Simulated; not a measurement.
# Pd3RhCe2In2, RPBE: a self-consistent calculation at fixed positions

Program: an electronic-structure code (development build), plane waves with its own PAW datasets. The cell is a crystal's, with a point defect. It was generated, and needn't be a real material.

## Input

Lengths are in Å, energies in eV and positions fractional. Keys for the starting density, mixing and convergence are left out.

```yaml
crystal:
  lattice:
    - [2.363827, 4.050081, 0.0148]
    - [-2.3258, 4.028126, 0.002133]
    - [0.025179, 0.019433, 9.298367]
  atoms:
    - { symbol: Pd, position: [0.35131, 0.310671, 0.583213] }
    - { symbol: Pd, position: [0.664354, 0.646852, 0.078489] }
    - { symbol: Rh, position: [0.340716, 0.315668, 0.939198] }
    - { symbol: Pd, position: [0.632151, 0.711597, 0.420552] }
    - { symbol: Ce, position: [0.316798, 0.334645, 0.242679] }
    - { symbol: Ce, position: [0.673342, 0.64923, 0.759568] }
    - { symbol: In, position: [0.97487, 0.060315, 0.007747] }
    - { symbol: In, position: [0.008163, 0.996085, 0.498716] }
kpoints:
  mp_grid: { grid: [5, 5, 2], shift: [0.0, 0.0, 0.5] }
magnetization:
  spin_polarized: false
scf:
  occupations: { method: fermi_dirac }
  lower_state_search: "off"
hamiltonian:
  pseudopotentials: { kind: paw }
  xc: rpbe
basis:
  ecutwfc: 420
```

## Result

- Free energy: -51740.3262 eV per cell, -6467.5408 eV per atom (its zero depends on the PAW datasets)
- Energy extrapolated to zero smearing: -51740.0768 eV per cell
- Valence electrons: 121
- k-points at the start of the run: 25
- Spin: not polarised

Electrons near each atom are the smooth valence density's integral over a sphere (radii in Å: Pd 1.40, Rh 1.40, Ce 1.40, In 1.40). The spheres may overlap, only waves up to 11 Å⁻¹ are summed, and the values aren't ionic charges.

| Atom | Electrons |
|---|---|
| Pd 1 | 17.27 |
| Pd 2 | 17.39 |
| Rh 3 | 16.27 |
| Pd 4 | 17.29 |
| Ce 5 | 9.32 |
| Ce 6 | 9.27 |
| In 7 | 11.71 |
| In 8 | 11.55 |

Long-wave Fourier components of the smooth valence density, as its integral over the cell times exp(-iG·r), in electrons:

| h k l | d, Å | Re | Im |
|---|---|---|---|
| 0 0 1 | 9.298 | 1.31 | -2.44 |
| 0 0 2 | 4.649 | 38.6 | -3.74 |
| 1 0 0 | 4.072 | -19.6 | 0.91 |
| 0 1 0 | 4.039 | -11.7 | -3.85 |
| 1 1 0 | 4.039 | -16.2 | -4.73 |
| 1 0 1 | 3.739 | 10.7 | 3.26 |
| 1 0 -1 | 3.721 | -6.35 | 2.72 |
| 1 1 1 | 3.710 | -9.16 | -3.02 |
| 0 1 -1 | 3.708 | -17.1 | -5.36 |
| 0 1 1 | 3.701 | 5.76 | -5.25 |
| 1 1 -1 | 3.699 | 11.7 | -3.45 |
| 0 0 3 | 3.099 | 3.11 | -3.11 |
| 1 0 2 | 3.074 | 2.32 | -0.48 |
| 1 1 2 | 3.055 | 8.68 | -2.52 |

This state isn't known to be the ground state.
